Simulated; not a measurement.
# Bi, a composed functional: a self-consistent calculation at fixed positions

Program: an electronic-structure code (development build), plane waves with its own PAW datasets. The system is an isolated atom, molecule or cluster in a periodic box.

## Input

Lengths are in Å, energies in eV and positions fractional. Keys for the starting density, mixing and convergence are left out.

```yaml
crystal:
  lattice:
    - [7.913263, 0.0, 0.0]
    - [0.0, 7.913263, 0.0]
    - [0.0, 0.0, 7.913263]
  atoms:
    - { symbol: Bi, position: [0.5, 0.5, 0.5], spin: 3.0 }
kpoints:
  mp_grid: { grid: [1, 1, 1], shift: [0, 0, 0] }
magnetization:
  spin_polarized: true
scf:
  occupations: { method: fermi_dirac }
hamiltonian:
  pseudopotentials: { kind: paw }
  xc:
    exchange: hjs_pbesol
    correlation: pbesol
    exx: { coeff: 0.251, omega: 0.182 }
basis:
  ecutwfc: 420
```

## Result

- Free energy: -12282.9167 eV per cell, -12282.9167 eV per atom (its zero depends on the PAW datasets)
- Energy extrapolated to zero smearing: -12282.9167 eV per cell
- Valence electrons: 15
- k-points at the start of the run: 1
- Spin: collinear
- Total spin moment of the cell: about 3.0 μB

Electrons near each atom are the smooth valence density's integral over a sphere (radii in Å: Bi 1.40). The spheres may overlap, only waves up to 11 Å⁻¹ are summed, and the values aren't ionic charges. The spin moments are the program's own, from other spheres that don't overlap.

| Atom | Electrons | Spin moment, μB |
|---|---|---|
| Bi 1 | 12.68 | 2.98 |

Long-wave Fourier components of the smooth valence density, as its integral over the cell times exp(-iG·r), in electrons:

| h k l | d, Å | Re | Im |
|---|---|---|---|
| 0 0 1 | 7.913 | -13.4 | 0.00 |
| 0 1 0 | 7.913 | -13.4 | 0.00 |
| 1 0 0 | 7.913 | -13.4 | 0.00 |
| 0 1 1 | 5.596 | 12.1 | 0.00 |
| 0 1 -1 | 5.596 | 12.1 | 0.00 |
| 1 0 1 | 5.596 | 12.1 | 0.00 |
| 1 0 -1 | 5.596 | 12.1 | 0.00 |
| 1 1 0 | 5.596 | 12.1 | 0.00 |
| 1 -1 0 | 5.596 | 12.1 | 0.00 |
| 1 1 1 | 4.569 | -11.0 | 0.00 |
| 1 1 -1 | 4.569 | -11.0 | 0.00 |
| 1 -1 1 | 4.569 | -11.0 | 0.00 |
| 1 -1 -1 | 4.569 | -11.0 | 0.00 |
| 0 0 2 | 3.957 | 10.0 | 0.00 |

This state isn't known to be the ground state.
